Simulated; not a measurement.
# TlBa2Sb2, r2SCAN: a self-consistent calculation at fixed positions

Program: an electronic-structure code (development build), plane waves with its own PAW datasets. The cell is a crystal's, with a point defect. It was generated, and needn't be a real material.

## Input

Lengths are in Å, energies in eV and positions fractional. Keys for the starting density, mixing and convergence are left out.

```yaml
crystal:
  lattice:
    - [-2.295108, 3.706695, 4.873146]
    - [4.722038, 0.016955, 0.050781]
    - [2.32225, 3.702017, -4.856346]
  atoms:
    - { symbol: Tl, position: [0.015058, 0.011637, 0.974136] }
    - { symbol: Ba, position: [0.68784, 0.179619, 0.286088] }
    - { symbol: Ba, position: [0.27027, 0.808211, 0.703365] }
    - { symbol: Sb, position: [0.711942, 0.557327, 0.659718] }
    - { symbol: Sb, position: [0.303754, 0.564894, 0.302674] }
kpoints:
  mp_grid: { grid: [3, 4, 3], shift: [0.5, 0.0, 0.5] }
magnetization:
  spin_polarized: false
scf:
  occupations: { method: fermi_dirac }
  lower_state_search: "off"
hamiltonian:
  pseudopotentials: { kind: paw }
  xc: r2scan
basis:
  ecutwfc: 500
```

## Result

- Free energy: -36389.3426 eV per cell, -7277.8685 eV per atom (its zero depends on the PAW datasets)
- Energy extrapolated to zero smearing: -36389.2973 eV per cell
- Valence electrons: 63
- k-points at the start of the run: 19
- Spin: not polarised

Electrons near each atom are the smooth valence density's integral over a sphere (radii in Å: Tl 1.40, Ba 1.40, Sb 1.40). The spheres may overlap, only waves up to 11 Å⁻¹ are summed, and the values aren't ionic charges.

| Atom | Electrons |
|---|---|
| Tl 1 | 11.31 |
| Ba 2 | 7.43 |
| Ba 3 | 7.40 |
| Sb 4 | 13.24 |
| Sb 5 | 13.25 |

Long-wave Fourier components of the smooth valence density, as its integral over the cell times exp(-iG·r), in electrons:

| h k l | d, Å | Re | Im |
|---|---|---|---|
| 1 0 0 | 5.918 | -0.20 | -1.15 |
| 0 0 1 | 5.893 | -4.17 | 0.30 |
| 1 0 -1 | 4.889 | 22.3 | -7.62 |
| 0 1 0 | 4.288 | -7.38 | 7.98 |
| 1 -1 -1 | 4.216 | -11.3 | -6.39 |
| 0 1 1 | 3.994 | 8.27 | -2.58 |
| 1 -1 0 | 3.969 | 4.12 | 0.76 |
| 1 0 1 | 3.704 | 2.13 | 1.06 |
| 1 1 0 | 3.125 | 17.9 | -2.70 |
| 0 1 -1 | 3.105 | 19.3 | -5.38 |
| 1 -1 -2 | 3.063 | 23.9 | -1.15 |
| 2 -1 -1 | 3.058 | 15.1 | -0.35 |
| 2 0 -1 | 2.988 | 8.85 | -0.83 |
| 1 0 -2 | 2.979 | 1.33 | 0.32 |

This state isn't known to be the ground state.
